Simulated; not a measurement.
# Si4N4O2, a composed functional: a self-consistent calculation at fixed positions

Program: an electronic-structure code (development build), plane waves with its own PAW datasets. The cell is a slab in vacuum. It was generated, and needn't be a real material.

## Input

Lengths are in Å, energies in eV and positions fractional. Keys for the starting density, mixing and convergence are left out.

```yaml
crystal:
  lattice:
    - [5.262972, 0.0, 0.0]
    - [2.219513, 6.851929, 0.0]
    - [0.0, 0.0, 13.59921]
  atoms:
    - { symbol: Si, position: [0.217417, 0.445526, 0.131434] }
    - { symbol: Si, position: [0.656895, 0.169106, 0.021441] }
    - { symbol: Si, position: [0.782902, 0.274504, 0.219534] }
    - { symbol: Si, position: [0.835462, 0.851318, 0.177915] }
    - { symbol: "N", position: [0.3055, 0.305714, 0.026238] }
    - { symbol: "N", position: [0.463552, 0.465573, 0.19784] }
    - { symbol: "N", position: [0.771604, 0.086682, 0.135556] }
    - { symbol: "N", position: [0.002163, 0.670891, 0.092967] }
    - { symbol: O, position: [0.018141, 0.36059, 0.205203] }
    - { symbol: O, position: [0.581598, 0.80961, 0.222784] }
kpoints:
  mp_grid: { grid: [4, 3, 1], shift: [0.5, 0.0, 0.0] }
magnetization:
  spin_polarized: false
scf:
  occupations: { method: gaussian, width: 0.066 }
  lower_state_search: "off"
hamiltonian:
  pseudopotentials: { kind: paw }
  xc: { exchange: { b88: 0.19, rpbe: 0.81 }, correlation: lyp }
basis:
  ecutwfc: 420
```

## Result

- Free energy: -5239.3248 eV per cell, -523.9325 eV per atom (its zero depends on the PAW datasets)
- Energy extrapolated to zero smearing: -5239.3118 eV per cell
- Valence electrons: 48
- k-points at the start of the run: 6
- Spin: not polarised

Electrons near each atom are the smooth valence density's integral over a sphere (radii in Å: Si 1.40, N 1.02, O 0.95). The spheres may overlap, only waves up to 11 Å⁻¹ are summed, and the values aren't ionic charges.

| Atom | Electrons |
|---|---|
| Si 1 | 6.02 |
| Si 2 | 3.92 |
| Si 3 | 5.12 |
| Si 4 | 5.37 |
| N 5 | 4.89 |
| N 6 | 4.96 |
| N 7 | 5.26 |
| N 8 | 4.89 |
| O 9 | 5.95 |
| O 10 | 5.64 |

Long-wave Fourier components of the smooth valence density, as its integral over the cell times exp(-iG·r), in electrons:

| h k l | d, Å | Re | Im |
|---|---|---|---|
| 0 0 1 | 13.599 | 25.0 | -33.6 |
| 0 1 0 | 6.852 | -6.26 | -6.71 |
| 0 0 2 | 6.800 | -10.2 | -25.4 |
| 0 1 1 | 6.119 | -4.48 | -0.71 |
| 0 1 -1 | 6.119 | -1.07 | -10.6 |
| 1 0 0 | 5.007 | 0.42 | 4.78 |
| 0 1 2 | 4.826 | 0.63 | -0.24 |
| 0 1 -2 | 4.826 | 4.33 | -6.82 |
| 1 1 0 | 4.810 | -5.97 | 9.87 |
| 1 0 1 | 4.699 | 7.57 | -0.20 |
| 1 0 -1 | 4.699 | -4.30 | 0.43 |
| 1 1 1 | 4.535 | -1.04 | 14.2 |
| 1 1 -1 | 4.535 | -5.84 | 7.49 |
| 0 0 3 | 4.533 | -13.6 | 2.06 |

This state isn't known to be the ground state.
